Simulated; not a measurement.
# Ir4Sb4S4Au3RbSe2, PBE: a self-consistent calculation at fixed positions

Program: an electronic-structure code (development build), plane waves with its own PAW datasets. The cell is a stack of two films. It was generated, and needn't be a real material.

## Input

Lengths are in Å, energies in eV and positions fractional. Keys for the starting density, mixing and convergence are left out.

```yaml
crystal:
  lattice:
    - [5.814114, 0.126984, 0.093331]
    - [-0.137008, -5.784372, 0.095556]
    - [0.199023, -0.188859, 11.730946]
  atoms:
    - { symbol: Ir, position: [0.579935, 0.508869, 0.145453] }
    - { symbol: Ir, position: [0.55972, 0.036312, 0.388182] }
    - { symbol: Ir, position: [0.124855, 0.028497, 0.144627] }
    - { symbol: Ir, position: [0.052309, 0.530768, 0.396677] }
    - { symbol: Sb, position: [0.951866, 0.905368, 0.34056] }
    - { symbol: Sb, position: [0.193822, 0.436477, 0.199835] }
    - { symbol: Sb, position: [0.690833, 0.406807, 0.327641] }
    - { symbol: Sb, position: [0.465217, 0.904501, 0.205439] }
    - { symbol: S, position: [0.219231, 0.15845, 0.455238] }
    - { symbol: S, position: [0.950946, 0.645642, 0.067459] }
    - { symbol: S, position: [0.461293, 0.675766, 0.464577] }
    - { symbol: S, position: [0.697972, 0.136307, 0.060394] }
    - { symbol: Au, position: [0.257912, 0.911839, 0.942944] }
    - { symbol: Au, position: [0.240067, 0.673291, 0.746307] }
    - { symbol: Au, position: [0.225179, 0.411116, 0.95288] }
    - { symbol: Rb, position: [0.725519, 0.193033, 0.734429] }
    - { symbol: Se, position: [0.568997, 0.686507, 0.600783] }
    - { symbol: Se, position: [0.925078, 0.635796, 0.874169] }
kpoints:
  mp_grid: { grid: [3, 3, 2], shift: [0.5, 0.0, 0.5] }
magnetization:
  spin_polarized: false
scf:
  occupations: { method: fermi_dirac }
  lower_state_search: "off"
hamiltonian:
  pseudopotentials: { kind: paw }
  xc: pbe
basis:
  ecutwfc: 420
```

## Result

- Free energy: -130932.4425 eV per cell, -7274.0246 eV per atom (its zero depends on the PAW datasets)
- Energy extrapolated to zero smearing: -130932.3545 eV per cell
- Valence electrons: 250
- k-points at the start of the run: 9
- Spin: not polarised

Electrons near each atom are the smooth valence density's integral over a sphere (radii in Å: Ir 1.40, Sb 1.40, S 1.32, Au 1.40, Rb 1.40, Se 1.40). The spheres may overlap, only waves up to 11 Å⁻¹ are summed, and the values aren't ionic charges.

| Atom | Electrons |
|---|---|
| Ir 1 | 16.53 |
| Ir 2 | 16.75 |
| Ir 3 | 16.44 |
| Ir 4 | 16.41 |
| Sb 5 | 13.60 |
| Sb 6 | 13.67 |
| Sb 7 | 13.87 |
| Sb 8 | 13.81 |
| S 9 | 5.53 |
| S 10 | 5.64 |
| S 11 | 6.56 |
| S 12 | 5.29 |
| Au 13 | 17.93 |
| Au 14 | 17.97 |
| Au 15 | 17.92 |
| Rb 16 | 7.45 |
| Se 17 | 15.90 |
| Se 18 | 15.41 |

Long-wave Fourier components of the smooth valence density, as its integral over the cell times exp(-iG·r), in electrons:

| h k l | d, Å | Re | Im |
|---|---|---|---|
| 0 0 1 | 11.721 | 19.9 | -47.1 |
| 0 0 2 | 5.861 | -12.4 | 24.4 |
| 1 0 0 | 5.807 | -1.93 | -31.7 |
| 0 1 0 | 5.778 | -20.7 | 32.1 |
| 1 0 1 | 5.276 | 28.5 | -28.9 |
| 0 1 1 | 5.253 | -26.6 | -17.1 |
| 1 0 -1 | 5.134 | 7.75 | -38.8 |
| 0 1 -1 | 5.114 | 19.9 | 8.89 |
| 1 0 2 | 4.197 | 3.09 | 22.7 |
| 1 -1 0 | 4.194 | -20.4 | -3.29 |
| 0 1 2 | 4.186 | 4.01 | -5.02 |
| 1 0 -2 | 4.056 | 1.48 | -41.0 |
| 0 1 -2 | 4.047 | 3.52 | -5.05 |
| 1 1 0 | 4.004 | -1.55 | -1.00 |

This state isn't known to be the ground state.
